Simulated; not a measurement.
# Bi2W4Cu2S2, a composed functional: a self-consistent calculation at fixed positions

Program: an electronic-structure code (development build), plane waves with its own PAW datasets. The cell is a known structure type with other elements put in, then strained and with its atoms displaced. It was generated, and needn't be a real material.

## Input

Lengths are in Å, energies in eV and positions fractional. Keys for the starting density, mixing and convergence are left out.

```yaml
crystal:
  lattice:
    - [3.581135, 0.147278, 0.016137]
    - [1.553342, -5.850631, 0.096943]
    - [-0.034952, 0.119515, -7.919511]
  atoms:
    - { symbol: Bi, position: [0.286548, 0.403378, 0.748878] }
    - { symbol: Bi, position: [0.691597, 0.596276, 0.250398] }
    - { symbol: W, position: [0.354607, 0.295629, 0.450485] }
    - { symbol: W, position: [0.635541, 0.714727, 0.952494] }
    - { symbol: W, position: [0.639712, 0.704869, 0.556444] }
    - { symbol: W, position: [0.354771, 0.298661, 0.057141] }
    - { symbol: Cu, position: [0.010148, 0.000572, 0.4943] }
    - { symbol: Cu, position: [0.020442, 0.986469, 0.994089] }
    - { symbol: S, position: [0.959734, 0.119717, 0.746266] }
    - { symbol: S, position: [0.068653, 0.868354, 0.250032] }
kpoints:
  mp_grid: { grid: [3, 2, 1], shift: [0, 0, 0] }
magnetization:
  spin_polarized: false
scf:
  occupations: { method: methfessel_paxton, width: 0.162 }
hamiltonian:
  pseudopotentials: { kind: paw }
  xc:
    exchange: pbe
    correlation: pbe
    exx: { coeff: 0.496, omega: 0.176 }
basis:
  ecutwfc: 420
```

## Result

The hybrid ran on the mesh above. Its free energy and density were then corrected to a 5×3×3 mesh, by adding the change that a PBE run showed between the two meshes.

- Free energy: -81386.5708 eV per cell, -8138.6571 eV per atom (its zero depends on the PAW datasets)
- Valence electrons: 136
- k-points at the start of the run: 4
- Spin: not polarised

Electrons near each atom are the smooth valence density's integral over a sphere (radii in Å: Bi 1.40, W 1.40, Cu 1.40, S 1.32). The spheres may overlap, only waves up to 11 Å⁻¹ are summed, and the values aren't ionic charges.

| Atom | Electrons |
|---|---|
| Bi 1 | 13.51 |
| Bi 2 | 13.52 |
| W 3 | 12.41 |
| W 4 | 12.40 |
| W 5 | 12.37 |
| W 6 | 12.32 |
| Cu 7 | 19.68 |
| Cu 8 | 19.60 |
| S 9 | 5.77 |
| S 10 | 5.80 |

Long-wave Fourier components of the smooth valence density, as its integral over the cell times exp(-iG·r), in electrons:

| h k l | d, Å | Re | Im |
|---|---|---|---|
| 0 0 1 | 7.917 | -0.23 | -0.19 |
| 0 1 0 | 5.907 | 8.78 | 1.92 |
| 0 1 -1 | 4.806 | -5.24 | 1.55 |
| 0 1 1 | 4.667 | 5.92 | 2.69 |
| 0 0 2 | 3.958 | 34.7 | 0.58 |
| 1 0 0 | 3.499 | 10.2 | -4.40 |
| 1 1 0 | 3.345 | 12.0 | -2.37 |
| 0 1 -2 | 3.336 | 33.8 | -1.55 |
| 0 1 2 | 3.243 | 32.9 | 4.34 |
| 1 0 -1 | 3.202 | -6.67 | -2.08 |
| 1 0 1 | 3.199 | 6.05 | 0.29 |
| 1 1 -1 | 3.102 | 5.10 | 1.47 |
| 1 1 1 | 3.061 | -5.23 | -0.72 |
| 0 2 0 | 2.954 | 10.1 | 3.41 |

This state isn't known to be the ground state.
